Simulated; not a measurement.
# C4BPH8, r2SCAN: a self-consistent calculation at fixed positions

Program: an electronic-structure code (development build), plane waves with its own PAW datasets. The system is an isolated atom, molecule or cluster in a periodic box.

## Input

Lengths are in Å, energies in eV and positions fractional. Keys for the starting density, mixing and convergence are left out.

```yaml
crystal:
  lattice:
    - [14.306398, 0.0, 0.0]
    - [0.0, 13.980753, 0.0]
    - [0.0, 0.0, 14.821792]
  atoms:
    - { symbol: C, position: [0.432344749, 0.616045776, 0.354028532] }
    - { symbol: C, position: [0.39206444, 0.589593364, 0.447096392] }
    - { symbol: C, position: [0.443317394, 0.553279811, 0.515747493] }
    - { symbol: B, position: [0.508329504, 0.509587655, 0.57134847] }
    - { symbol: C, position: [0.563452509, 0.465503102, 0.647137543] }
    - { symbol: P, position: [0.658667473, 0.392714697, 0.592497504] }
    - { symbol: H, position: [0.427951767, 0.554035438, 0.309185571] }
    - { symbol: H, position: [0.392663005, 0.672214762, 0.324303848] }
    - { symbol: H, position: [0.500384722, 0.637398774, 0.360163031] }
    - { symbol: H, position: [0.320324123, 0.601762183, 0.45891857] }
    - { symbol: H, position: [0.529179131, 0.420536069, 0.690814429] }
    - { symbol: H, position: [0.600917686, 0.526525263, 0.686387515] }
    - { symbol: H, position: [0.599980791, 0.327785238, 0.546130724] }
    - { symbol: H, position: [0.679675877, 0.33824149, 0.663536346] }
kpoints:
  mp_grid: { grid: [1, 1, 1], shift: [0.0, 0.0, 0.0] }
magnetization:
  spin_polarized: false
scf:
  occupations: { method: fermi_dirac, width: 0.0821 }
  lower_state_search: "off"
hamiltonian:
  pseudopotentials: { kind: paw }
  xc: r2scan
basis:
  ecutwfc: 500
```

## Result

- Free energy: -2047.3376 eV per cell, -146.2384 eV per atom (its zero depends on the PAW datasets)
- Energy extrapolated to zero smearing: -2047.3376 eV per cell
- Valence electrons: 32
- k-points at the start of the run: 1
- Spin: not polarised

Electrons near each atom are the smooth valence density's integral over a sphere (radii in Å: C 1.06, B 1.15, P 1.39, H 0.66). The spheres may overlap, only waves up to 11 Å⁻¹ are summed, and the values aren't ionic charges.

| Atom | Electrons |
|---|---|
| C 1 | 4.71 |
| C 2 | 4.51 |
| C 3 | 4.38 |
| B 4 | 3.51 |
| C 5 | 4.53 |
| P 6 | 5.18 |
| H 7 | 0.86 |
| H 8 | 0.91 |
| H 9 | 0.97 |
| H 10 | 0.92 |
| H 11 | 0.95 |
| H 12 | 0.77 |
| H 13 | 0.75 |
| H 14 | 0.82 |

Long-wave Fourier components of the smooth valence density, as its integral over the cell times exp(-iG·r), in electrons:

| h k l | d, Å | Re | Im |
|---|---|---|---|
| 0 0 1 | 14.822 | -23.6 | 3.17 |
| 1 0 0 | 14.306 | -25.3 | 0.57 |
| 0 1 0 | 13.981 | -26.0 | 2.83 |
| 1 0 1 | 10.293 | 10.6 | -1.60 |
| 1 0 -1 | 10.293 | 26.4 | 2.08 |
| 0 1 1 | 10.170 | 26.9 | -5.65 |
| 0 1 -1 | 10.170 | 11.7 | 1.31 |
| 1 1 0 | 9.999 | 28.7 | -3.76 |
| 1 -1 0 | 9.999 | 13.0 | 3.33 |
| 1 1 1 | 8.289 | -21.0 | 4.97 |
| 1 1 -1 | 8.289 | -21.6 | -0.77 |
| 1 -1 1 | 8.289 | 2.24 | -1.09 |
| 1 -1 -1 | 8.289 | -21.1 | -5.25 |
| 0 0 2 | 7.411 | 6.46 | -4.33 |

This state isn't known to be the ground state.
